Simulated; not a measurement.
# BaSnAg2S4, r2SCAN: a self-consistent calculation at fixed positions

Program: an electronic-structure code (development build), plane waves with its own PAW datasets. The cell matches entry 1509717 of the Crystallography Open Database, at 1.045 times its volume per atom.

## Input

Lengths are in Å, energies in eV and positions fractional. Keys for the starting density, mixing and convergence are left out.

```yaml
crystal:
  lattice:
    - [-3.616321, 4.118658, 3.477797]
    - [3.616321, -4.118658, 3.477797]
    - [3.616321, 4.118658, -3.477797]
  atoms:
    - { symbol: Ba, position: [0.0, 0.0, 0.0] }
    - { symbol: Sn, position: [0.5, 0.0, 0.5] }
    - { symbol: Ag, position: [0.2041, 0.5, 0.7041] }
    - { symbol: Ag, position: [0.7959, 0.5, 0.2959] }
    - { symbol: S, position: [0.5335, 0.3959, 0.5262] }
    - { symbol: S, position: [0.8697, 0.0073, 0.4738] }
    - { symbol: S, position: [0.4665, 0.9927, 0.8624] }
    - { symbol: S, position: [0.1303, 0.6041, 0.1376] }
kpoints:
  mp_grid: { grid: [4, 4, 4], shift: [0.0, 0.0, 0.0] }
magnetization:
  spin_polarized: false
scf:
  occupations: { method: fermi_dirac }
  lower_state_search: "off"
hamiltonian:
  pseudopotentials: { kind: paw }
  xc: r2scan
total_charge: 2
basis:
  ecutwfc: 500
```

## Result

- Free energy: -30855.1787 eV per cell, -3856.8973 eV per atom (its zero depends on the PAW datasets)
- Energy extrapolated to zero smearing: -30855.1215 eV per cell
- Valence electrons: 84
- k-points at the start of the run: 18
- Spin: not polarised

Electrons near each atom are the smooth valence density's integral over a sphere (radii in Å: Ba 1.40, Sn 1.40, Ag 1.40, S 1.32). The spheres may overlap, only waves up to 11 Å⁻¹ are summed, and the values aren't ionic charges.

| Atom | Electrons |
|---|---|
| Ba 1 | 7.24 |
| Sn 2 | 12.23 |
| Ag 3 | 17.79 |
| Ag 4 | 17.79 |
| S 5 | 5.18 |
| S 6 | 5.18 |
| S 7 | 5.18 |
| S 8 | 5.18 |

Long-wave Fourier components of the smooth valence density, as its integral over the cell times exp(-iG·r), in electrons:

| h k l | d, Å | Re | Im |
|---|---|---|---|
| 0 0 1 | 5.435 | -17.0 | 0.00 |
| 1 -1 0 | 5.435 | -17.0 | 0.00 |
| 0 1 -1 | 5.314 | 2.02 | 0.00 |
| 1 0 0 | 5.314 | 2.02 | 0.00 |
| 0 1 0 | 5.013 | -12.9 | 0.00 |
| 1 0 -1 | 5.013 | -12.9 | 0.00 |
| 1 -1 1 | 4.119 | -17.7 | 0.00 |
| 1 -1 -1 | 3.616 | 31.6 | 0.00 |
| 1 1 -1 | 3.478 | 30.3 | 0.00 |
| 0 1 -2 | 3.182 | 33.5 | -8.79 |
| 1 0 1 | 3.182 | 33.5 | -8.79 |
| 1 -2 1 | 3.182 | 33.5 | -8.79 |
| 2 -1 0 | 3.182 | 33.5 | 8.79 |
| 0 1 1 | 2.990 | 3.62 | 5.63 |

This state isn't known to be the ground state.
